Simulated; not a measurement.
# Sb3CuHf2, a composed functional: a self-consistent calculation at fixed positions

Program: an electronic-structure code (development build), plane waves with its own PAW datasets. The cell is strained, with displaced atoms. It was generated, and needn't be a real material.

## Input

Lengths are in Å, energies in eV and positions fractional. Keys for the starting density, mixing and convergence are left out.

```yaml
crystal:
  lattice:
    - [4.042385, -0.024, -0.036379]
    - [-0.024, 3.98148, -0.045205]
    - [-0.079729, -0.099073, 8.691815]
  atoms:
    - { symbol: Sb, position: [0.54077, 0.550727, 0.004313] }
    - { symbol: Cu, position: [0.99427, 0.010685, 0.974733] }
    - { symbol: Hf, position: [0.004913, 0.557443, 0.733024] }
    - { symbol: Hf, position: [0.538281, 0.056983, 0.277281] }
    - { symbol: Sb, position: [0.072071, 0.509134, 0.375084] }
    - { symbol: Sb, position: [0.447588, 0.952837, 0.641093] }
kpoints:
  mp_grid: { grid: [3, 3, 1], shift: [0, 0, 0] }
magnetization:
  spin_polarized: false
scf:
  occupations: { method: cold, width: 0.2482 }
hamiltonian:
  pseudopotentials: { kind: paw }
  xc:
    exchange: pbe
    correlation: pbe
    exx: { coeff: 0.13, omega: 0.337 }
basis:
  ecutwfc: 420
```

## Result

The hybrid ran on the mesh above. Its free energy and density were then corrected to a 5×5×2 mesh, by adding the change that a PBE run showed between the two meshes.

- Free energy: -57528.5181 eV per cell, -9588.0863 eV per atom (its zero depends on the PAW datasets)
- Valence electrons: 116
- k-points at the start of the run: 5
- Spin: not polarised

Electrons near each atom are the smooth valence density's integral over a sphere (radii in Å: Sb 1.40, Cu 1.40, Hf 1.40). The spheres may overlap, only waves up to 11 Å⁻¹ are summed, and the values aren't ionic charges.

| Atom | Electrons |
|---|---|
| Sb 1 | 13.16 |
| Cu 2 | 18.43 |
| Hf 3 | 23.98 |
| Hf 4 | 23.81 |
| Sb 5 | 13.27 |
| Sb 6 | 13.32 |

Long-wave Fourier components of the smooth valence density, as its integral over the cell times exp(-iG·r), in electrons:

| h k l | d, Å | Re | Im |
|---|---|---|---|
| 0 0 1 | 8.689 | 6.57 | 3.70 |
| 0 0 2 | 4.345 | -15.4 | 7.43 |
| 1 0 0 | 4.042 | 5.76 | -0.78 |
| 0 1 0 | 3.981 | 5.37 | 6.21 |
| 1 0 -1 | 3.691 | 1.79 | -18.8 |
| 0 1 -1 | 3.651 | 20.9 | 18.5 |
| 1 0 1 | 3.639 | 10.9 | 34.2 |
| 0 1 1 | 3.588 | -9.41 | -17.8 |
| 1 0 -2 | 2.987 | 6.37 | -11.9 |
| 0 1 -2 | 2.969 | -1.55 | 4.26 |
| 1 0 2 | 2.932 | 5.40 | 11.8 |
| 0 1 2 | 2.902 | 10.1 | -2.17 |
| 0 0 3 | 2.896 | 48.8 | 2.45 |
| 1 -1 0 | 2.854 | -26.1 | -2.45 |

This state isn't known to be the ground state.
